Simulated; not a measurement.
# Ca4F8, BLYP: a self-consistent calculation at fixed positions

Program: an electronic-structure code (development build), plane waves with its own PAW datasets. The cell is strained, with displaced atoms. It was generated, and needn't be a real material.

## Input

Lengths are in Å, energies in eV and positions fractional. Keys for the starting density, mixing and convergence are left out.

```yaml
crystal:
  lattice:
    - [-2.709633, 5.554491, 2.834169]
    - [2.850481, -2.708376, 5.671447]
    - [2.76703, 2.76974, 0.072407]
  atoms:
    - { symbol: Ca, position: [0.027149, 0.044039, 0.951395] }
    - { symbol: Ca, position: [0.021817, 0.497998, 0.447855] }
    - { symbol: Ca, position: [0.470569, 0.786448, 0.679946] }
    - { symbol: Ca, position: [0.506467, 0.24448, 0.228806] }
    - { symbol: F, position: [0.098483, 0.164751, 0.439835] }
    - { symbol: F, position: [0.129124, 0.679034, 0.946708] }
    - { symbol: F, position: [0.604202, 0.954344, 0.196814] }
    - { symbol: F, position: [0.629331, 0.405652, 0.715046] }
    - { symbol: F, position: [0.395049, 0.563683, 0.316007] }
    - { symbol: F, position: [0.341706, 0.069327, 0.815321] }
    - { symbol: F, position: [0.8697, 0.320828, 0.056786] }
    - { symbol: F, position: [0.872293, 0.778133, 0.603011] }
kpoints:
  mp_grid: { grid: [3, 3, 5], shift: [0.0, 0.0, 0.0] }
magnetization:
  spin_polarized: false
scf:
  occupations: { method: gaussian, width: 0.0144 }
  lower_state_search: "off"
hamiltonian:
  pseudopotentials: { kind: paw }
  xc: blyp
basis:
  ecutwfc: 420
```

## Result

- Free energy: -13801.6201 eV per cell, -1150.1350 eV per atom (its zero depends on the PAW datasets)
- Energy extrapolated to zero smearing: -13801.6201 eV per cell
- Valence electrons: 96
- k-points at the start of the run: 23
- Spin: not polarised

Electrons near each atom are the smooth valence density's integral over a sphere (radii in Å: Ca 1.40, F 0.96). The spheres may overlap, only waves up to 11 Å⁻¹ are summed, and the values aren't ionic charges.

| Atom | Electrons |
|---|---|
| Ca 1 | 8.78 |
| Ca 2 | 8.50 |
| Ca 3 | 8.61 |
| Ca 4 | 8.58 |
| F 5 | 6.77 |
| F 6 | 6.74 |
| F 7 | 6.75 |
| F 8 | 6.72 |
| F 9 | 6.72 |
| F 10 | 6.78 |
| F 11 | 6.74 |
| F 12 | 6.69 |

Long-wave Fourier components of the smooth valence density, as its integral over the cell times exp(-iG·r), in electrons:

| h k l | d, Å | Re | Im |
|---|---|---|---|
| 0 1 0 | 6.810 | 1.39 | -3.82 |
| 1 0 0 | 6.395 | 0.42 | -3.41 |
| 1 -1 0 | 5.083 | -5.11 | -1.76 |
| 1 1 0 | 4.330 | 0.54 | -4.15 |
| 1 0 1 | 3.765 | 2.63 | 2.86 |
| 0 0 1 | 3.719 | -0.29 | 0.83 |
| 0 2 0 | 3.405 | -1.01 | -4.04 |
| 0 1 1 | 3.376 | -1.11 | -1.30 |
| 1 -1 1 | 3.317 | 3.50 | -0.73 |
| 1 1 1 | 3.273 | 22.1 | 3.33 |
| 1 -2 0 | 3.226 | 23.6 | 4.03 |
| 2 0 0 | 3.197 | 24.1 | -2.06 |
| 0 1 -1 | 3.163 | 19.7 | -9.10 |
| 2 -1 0 | 3.090 | 5.24 | -0.72 |

This state isn't known to be the ground state.
